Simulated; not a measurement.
# Mg8Sb8Na4, a composed functional: a self-consistent calculation at fixed positions

Program: an electronic-structure code (development build), plane waves with its own PAW datasets. The cell is disordered. It was generated, and needn't be a real material.

## Input

Lengths are in Å, energies in eV and positions fractional. Keys for the starting density, mixing and convergence are left out.

```yaml
crystal:
  lattice:
    - [7.838535, -1.143087, 0.389862]
    - [-0.266195, 9.170624, -5.623738]
    - [1.078804, 1.475097, 7.099856]
  atoms:
    - { symbol: Mg, position: [0.559785, 0.137699, 0.772734] }
    - { symbol: Mg, position: [0.611485, 0.603102, 0.847145] }
    - { symbol: Mg, position: [0.94035, 0.165842, 0.605961] }
    - { symbol: Mg, position: [0.875721, 0.665266, 0.266078] }
    - { symbol: Mg, position: [0.774352, 0.179361, 0.122914] }
    - { symbol: Mg, position: [0.73349, 0.439905, 0.433422] }
    - { symbol: Mg, position: [0.111853, 0.551889, 0.430532] }
    - { symbol: Mg, position: [0.290899, 0.902804, 0.671522] }
    - { symbol: Sb, position: [0.290209, 0.449337, 0.674919] }
    - { symbol: Sb, position: [0.401453, 0.263524, 0.286784] }
    - { symbol: Sb, position: [0.91222, 0.44864, 0.759126] }
    - { symbol: Sb, position: [0.32387, 0.704334, 0.16648] }
    - { symbol: Sb, position: [0.712949, 0.92124, 0.414801] }
    - { symbol: Sb, position: [0.371995, 0.014288, 0.365076] }
    - { symbol: Sb, position: [0.934959, 0.962861, 0.797953] }
    - { symbol: Sb, position: [0.623681, 0.412739, 0.052074] }
    - { symbol: Na, position: [0.068712, 0.740432, 0.907203] }
    - { symbol: Na, position: [0.191311, 0.283916, 0.968612] }
    - { symbol: Na, position: [0.503023, 0.662088, 0.489594] }
    - { symbol: Na, position: [0.550519, 0.899254, 0.947541] }
kpoints:
  mp_grid: { grid: [3, 2, 3], shift: [0.0, 0.5, 0.5] }
magnetization:
  spin_polarized: false
scf:
  occupations: { method: fermi_dirac }
  lower_state_search: "off"
hamiltonian:
  pseudopotentials: { kind: paw }
  xc: { exchange: r2scan, correlation: pbesol }
basis:
  ecutwfc: 500
```

## Result

- Free energy: -73455.1075 eV per cell, -3672.7554 eV per atom (its zero depends on the PAW datasets)
- Energy extrapolated to zero smearing: -73454.9801 eV per cell
- Valence electrons: 236
- k-points at the start of the run: 9
- Spin: not polarised

Electrons near each atom are the smooth valence density's integral over a sphere (radii in Å: Mg 1.40, Sb 1.40, Na 1.40). The spheres may overlap, only waves up to 11 Å⁻¹ are summed, and the values aren't ionic charges.

| Atom | Electrons |
|---|---|
| Mg 1 | 8.78 |
| Mg 2 | 8.83 |
| Mg 3 | 8.73 |
| Mg 4 | 8.74 |
| Mg 5 | 8.73 |
| Mg 6 | 8.86 |
| Mg 7 | 8.78 |
| Mg 8 | 8.85 |
| Sb 9 | 13.10 |
| Sb 10 | 13.10 |
| Sb 11 | 13.19 |
| Sb 12 | 13.04 |
| Sb 13 | 13.02 |
| Sb 14 | 13.08 |
| Sb 15 | 13.09 |
| Sb 16 | 13.17 |
| Na 17 | 8.29 |
| Na 18 | 8.20 |
| Na 19 | 8.34 |
| Na 20 | 8.32 |

Long-wave Fourier components of the smooth valence density, as its integral over the cell times exp(-iG·r), in electrons:

| h k l | d, Å | Re | Im |
|---|---|---|---|
| 0 1 0 | 10.045 | -11.2 | -0.52 |
| 1 0 0 | 7.761 | -19.9 | 6.36 |
| 0 0 1 | 6.854 | -6.68 | 7.77 |
| 0 1 -1 | 6.753 | -9.08 | -3.80 |
| 1 -1 0 | 6.556 | -13.3 | -0.81 |
| 1 1 0 | 5.797 | 1.61 | 4.87 |
| 1 -1 1 | 5.679 | -13.9 | -3.02 |
| 1 0 1 | 5.455 | -2.36 | 34.2 |
| 0 2 0 | 5.023 | 19.9 | 7.80 |
| 0 1 1 | 4.971 | -1.12 | -1.83 |
| 1 0 -1 | 4.870 | 0.61 | -19.0 |
| 0 2 -1 | 4.857 | -13.2 | -27.3 |
| 1 1 -1 | 4.659 | 11.7 | -6.03 |
| 1 -2 1 | 4.554 | 13.6 | 1.51 |

This state isn't known to be the ground state.
